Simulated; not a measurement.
# Ag6Cd4Ga2S8Na4O4, r2SCAN: a self-consistent calculation at fixed positions

Program: an electronic-structure code (development build), plane waves with its own PAW datasets. The cell is a stack of two films. It was generated, and needn't be a real material.

## Input

Lengths are in Å, energies in eV and positions fractional. Keys for the starting density, mixing and convergence are left out.

```yaml
crystal:
  lattice:
    - [6.968543, 0.164829, 0.243096]
    - [-0.549698, -8.0705, -0.169646]
    - [0.388027, 0.231039, 10.926266]
  atoms:
    - { symbol: Ag, position: [0.172619, 0.931414, 0.499127] }
    - { symbol: Ag, position: [0.487659, 0.428856, 0.203432] }
    - { symbol: Cd, position: [0.687717, 0.192698, 0.490357] }
    - { symbol: Cd, position: [0.043353, 0.182578, 0.200038] }
    - { symbol: Cd, position: [0.688778, 0.657345, 0.500274] }
    - { symbol: Cd, position: [0.055312, 0.686934, 0.193958] }
    - { symbol: Ga, position: [0.176681, 0.424715, 0.515347] }
    - { symbol: Ga, position: [0.524129, 0.90275, 0.221826] }
    - { symbol: S, position: [0.05594, 0.190372, 0.407503] }
    - { symbol: S, position: [0.681319, 0.163185, 0.130068] }
    - { symbol: S, position: [0.02927, 0.680287, 0.440728] }
    - { symbol: S, position: [0.705716, 0.703585, 0.132408] }
    - { symbol: S, position: [0.528015, 0.908697, 0.437085] }
    - { symbol: S, position: [0.165802, 0.427213, 0.101983] }
    - { symbol: S, position: [0.476668, 0.421904, 0.433041] }
    - { symbol: S, position: [0.198505, 0.893251, 0.14296] }
    - { symbol: Ag, position: [0.303977, 0.326472, 0.802052] }
    - { symbol: Ag, position: [0.021536, 0.0213, 0.820542] }
    - { symbol: Ag, position: [0.772953, 0.278817, 0.711586] }
    - { symbol: Ag, position: [0.06365, 0.544897, 0.700293] }
    - { symbol: Na, position: [0.595253, 0.037296, 0.97355] }
    - { symbol: Na, position: [0.659902, 0.674059, 0.828802] }
    - { symbol: Na, position: [0.308806, 0.69635, 0.92913] }
    - { symbol: Na, position: [0.423669, 0.893182, 0.712662] }
    - { symbol: O, position: [0.339409, 0.617938, 0.769331] }
    - { symbol: O, position: [0.266624, 0.024752, 0.888508] }
    - { symbol: O, position: [0.757462, 0.997757, 0.769347] }
    - { symbol: O, position: [0.789572, 0.537605, 0.644219] }
kpoints:
  mp_grid: { grid: [3, 3, 2], shift: [0.5, 0.0, 0.0] }
magnetization:
  spin_polarized: false
scf:
  occupations: { method: gaussian, width: 0.0189 }
  lower_state_search: "off"
hamiltonian:
  pseudopotentials: { kind: paw }
  xc: r2scan
total_charge: 1
basis:
  ecutwfc: 500
```

## Result

- Free energy: -101757.3633 eV per cell, -3634.1915 eV per atom (its zero depends on the PAW datasets)
- Energy extrapolated to zero smearing: -101757.3608 eV per cell
- Valence electrons: 327
- k-points at the start of the run: 10
- Spin: not polarised

Electrons near each atom are the smooth valence density's integral over a sphere (radii in Å: Ag 1.40, Cd 1.40, Ga 1.40, S 1.32, Na 1.40, O 0.95). The spheres may overlap, only waves up to 11 Å⁻¹ are summed, and the values aren't ionic charges.

| Atom | Electrons |
|---|---|
| Ag 1 | 18.12 |
| Ag 2 | 17.95 |
| Cd 3 | 18.66 |
| Cd 4 | 18.86 |
| Cd 5 | 18.88 |
| Cd 6 | 19.28 |
| Ga 7 | 12.15 |
| Ga 8 | 11.99 |
| S 9 | 5.45 |
| S 10 | 5.35 |
| S 11 | 5.45 |
| S 12 | 5.28 |
| S 13 | 5.38 |
| S 14 | 5.36 |
| S 15 | 5.44 |
| S 16 | 5.86 |
| Ag 17 | 17.78 |
| Ag 18 | 18.39 |
| Ag 19 | 17.94 |
| Ag 20 | 18.23 |
| Na 21 | 8.71 |
| Na 22 | 8.23 |
| Na 23 | 8.79 |
| Na 24 | 8.30 |
| O 25 | 5.61 |
| O 26 | 5.54 |
| O 27 | 5.55 |
| O 28 | 5.61 |

Long-wave Fourier components of the smooth valence density, as its integral over the cell times exp(-iG·r), in electrons:

| h k l | d, Å | Re | Im |
|---|---|---|---|
| 0 0 1 | 10.900 | -29.1 | 18.4 |
| 0 1 0 | 8.051 | -4.90 | -6.27 |
| 1 0 0 | 6.929 | 12.1 | -12.8 |
| 0 1 -1 | 6.597 | 7.12 | 7.02 |
| 0 1 1 | 6.361 | 25.6 | -2.54 |
| 1 0 1 | 6.034 | -8.18 | -15.7 |
| 1 0 -1 | 5.678 | -2.83 | -30.2 |
| 1 -1 0 | 5.500 | -6.95 | 9.09 |
| 0 0 2 | 5.450 | -39.9 | -18.8 |
| 1 -1 1 | 5.075 | 4.44 | 6.07 |
| 1 1 0 | 5.034 | 14.2 | 1.04 |
| 1 -1 -1 | 4.761 | 22.0 | 27.4 |
| 1 1 1 | 4.614 | 4.55 | 10.5 |
| 0 1 -2 | 4.595 | 15.0 | -16.2 |

This state isn't known to be the ground state.
